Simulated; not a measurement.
# Ru2Ge2Nd, PBE: a self-consistent calculation at fixed positions

Program: an electronic-structure code (development build), plane waves with its own PAW datasets. The cell matches entry 1540157 of the Crystallography Open Database, at 1.002 times its volume per atom.

## Input

Lengths are in Å, energies in eV and positions fractional. Keys for the starting density, mixing and convergence are left out.

```yaml
crystal:
  lattice:
    - [0.0, 4.26608, 0.0]
    - [4.26608, 0.0, 0.0]
    - [2.13304, 2.13304, -4.960418]
  atoms:
    - { symbol: Ru, position: [0.75, 0.25, 0.5] }
    - { symbol: Ru, position: [0.25, 0.75, 0.5] }
    - { symbol: Ge, position: [0.38, 0.38, 0.24] }
    - { symbol: Ge, position: [0.62, 0.62, 0.76] }
    - { symbol: Nd, position: [0.0, 0.0, 0.0] }
kpoints:
  mp_grid: { grid: [5, 5, 4], shift: [0.5, 0.5, 0.0] }
magnetization:
  spin_polarized: false
scf:
  occupations: { method: fermi_dirac }
  lower_state_search: "off"
hamiltonian:
  pseudopotentials: { kind: paw }
  xc: pbe
basis:
  ecutwfc: 420
```

## Result

- Free energy: -27679.7700 eV per cell, -5535.9540 eV per atom (its zero depends on the PAW datasets)
- Energy extrapolated to zero smearing: -27679.4797 eV per cell
- Valence electrons: 74
- k-points at the start of the run: 33
- Spin: not polarised

Electrons near each atom are the smooth valence density's integral over a sphere (radii in Å: Ru 1.40, Ge 1.40, Nd 1.40). The spheres may overlap, only waves up to 11 Å⁻¹ are summed, and the values aren't ionic charges.

| Atom | Electrons |
|---|---|
| Ru 1 | 15.28 |
| Ru 2 | 15.28 |
| Ge 3 | 13.44 |
| Ge 4 | 13.44 |
| Nd 5 | 11.50 |

Long-wave Fourier components of the smooth valence density, as its integral over the cell times exp(-iG·r), in electrons:

| h k l | d, Å | Re | Im |
|---|---|---|---|
| 0 0 1 | 4.960 | -14.7 | 0.00 |
| 0 1 0 | 3.919 | -7.43 | 0.00 |
| 0 1 1 | 3.919 | -7.43 | 0.00 |
| 1 0 0 | 3.919 | -7.43 | 0.00 |
| 1 0 1 | 3.919 | -7.43 | 0.00 |
| 1 1 1 | 3.017 | 6.52 | 0.00 |
| 1 -1 0 | 3.017 | 6.52 | 0.00 |
| 0 1 2 | 2.614 | 16.7 | 0.00 |
| 0 1 -1 | 2.614 | 16.7 | 0.00 |
| 1 0 2 | 2.614 | 16.7 | 0.00 |
| 1 0 -1 | 2.614 | 16.7 | 0.00 |
| 1 1 0 | 2.577 | 22.8 | 0.00 |
| 1 1 2 | 2.577 | 22.8 | 0.00 |
| 1 -1 1 | 2.577 | 22.8 | 0.00 |

This state isn't known to be the ground state.
